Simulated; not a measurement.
# Pt4Sr2Cd8, a composed functional: a self-consistent calculation at fixed positions

Program: an electronic-structure code (development build), plane waves with its own PAW datasets. The cell is a slab in vacuum. It was generated, and needn't be a real material.

## Input

Lengths are in Å, energies in eV and positions fractional. Keys for the starting density, mixing and convergence are left out.

```yaml
crystal:
  lattice:
    - [8.225491, 0.0, 0.0]
    - [-0.233327, 4.634112, 0.0]
    - [0.0, 0.0, 17.977518]
  atoms:
    - { symbol: Pt, position: [0.267252, 0.034032, 0.111302] }
    - { symbol: Pt, position: [0.743613, 0.526237, 0.082083] }
    - { symbol: Pt, position: [0.703888, 0.064377, 0.318258] }
    - { symbol: Pt, position: [0.193269, 0.569082, 0.345313] }
    - { symbol: Sr, position: [0.980714, 0.076986, 0.454137] }
    - { symbol: Sr, position: [0.486823, 0.543437, 0.217846] }
    - { symbol: Cd, position: [0.385664, 0.071883, 0.377002] }
    - { symbol: Cd, position: [0.32456, 0.486012, 0.020398] }
    - { symbol: Cd, position: [0.586632, 0.991175, 0.054868] }
    - { symbol: Cd, position: [0.624051, 0.582928, 0.409558] }
    - { symbol: Cd, position: [0.101361, 0.52591, 0.143655] }
    - { symbol: Cd, position: [0.142862, 0.073253, 0.269147] }
    - { symbol: Cd, position: [0.871186, 0.591584, 0.285194] }
    - { symbol: Cd, position: [0.821714, 0.056441, 0.165826] }
kpoints:
  mp_grid: { grid: [3, 4, 1], shift: [0.5, 0.0, 0.0] }
magnetization:
  spin_polarized: false
scf:
  occupations: { method: cold, width: 0.2514 }
  lower_state_search: "off"
hamiltonian:
  pseudopotentials: { kind: paw }
  xc: { exchange: { b88: 0.33, rpbe: 0.67 }, correlation: lda }
basis:
  ecutwfc: 420
```

## Result

- Free energy: -124311.2707 eV per cell, -8879.3765 eV per atom (its zero depends on the PAW datasets)
- Energy extrapolated to zero smearing: -124311.2597 eV per cell
- Valence electrons: 252
- k-points at the start of the run: 7
- Spin: not polarised

Electrons near each atom are the smooth valence density's integral over a sphere (radii in Å: Pt 1.40, Sr 1.40, Cd 1.40). The spheres may overlap, only waves up to 11 Å⁻¹ are summed, and the values aren't ionic charges.

| Atom | Electrons |
|---|---|
| Pt 1 | 16.95 |
| Pt 2 | 16.92 |
| Pt 3 | 16.98 |
| Pt 4 | 16.95 |
| Sr 5 | 7.94 |
| Sr 6 | 8.01 |
| Cd 7 | 18.78 |
| Cd 8 | 18.68 |
| Cd 9 | 18.81 |
| Cd 10 | 18.70 |
| Cd 11 | 18.77 |
| Cd 12 | 18.83 |
| Cd 13 | 18.81 |
| Cd 14 | 18.77 |

Long-wave Fourier components of the smooth valence density, as its integral over the cell times exp(-iG·r), in electrons:

| h k l | d, Å | Re | Im |
|---|---|---|---|
| 0 0 1 | 17.977 | 27.2 | -168 |
| 0 0 2 | 8.989 | -14.3 | -4.16 |
| 1 0 0 | 8.215 | -5.73 | -0.75 |
| 1 0 1 | 7.472 | -2.91 | -18.9 |
| 1 0 -1 | 7.472 | -8.59 | 6.15 |
| 1 0 2 | 6.064 | -37.3 | -19.2 |
| 1 0 -2 | 6.064 | -43.9 | 10.1 |
| 0 0 3 | 5.992 | 37.1 | -58.2 |
| 1 0 3 | 4.841 | -31.7 | 27.3 |
| 1 0 -3 | 4.841 | -32.3 | -49.4 |
| 0 1 0 | 4.634 | 0.02 | -2.45 |
| 0 0 4 | 4.494 | -33.5 | -40.0 |
| 0 1 1 | 4.487 | -8.75 | -9.31 |
| 0 1 -1 | 4.487 | -4.89 | 3.77 |

This state isn't known to be the ground state.
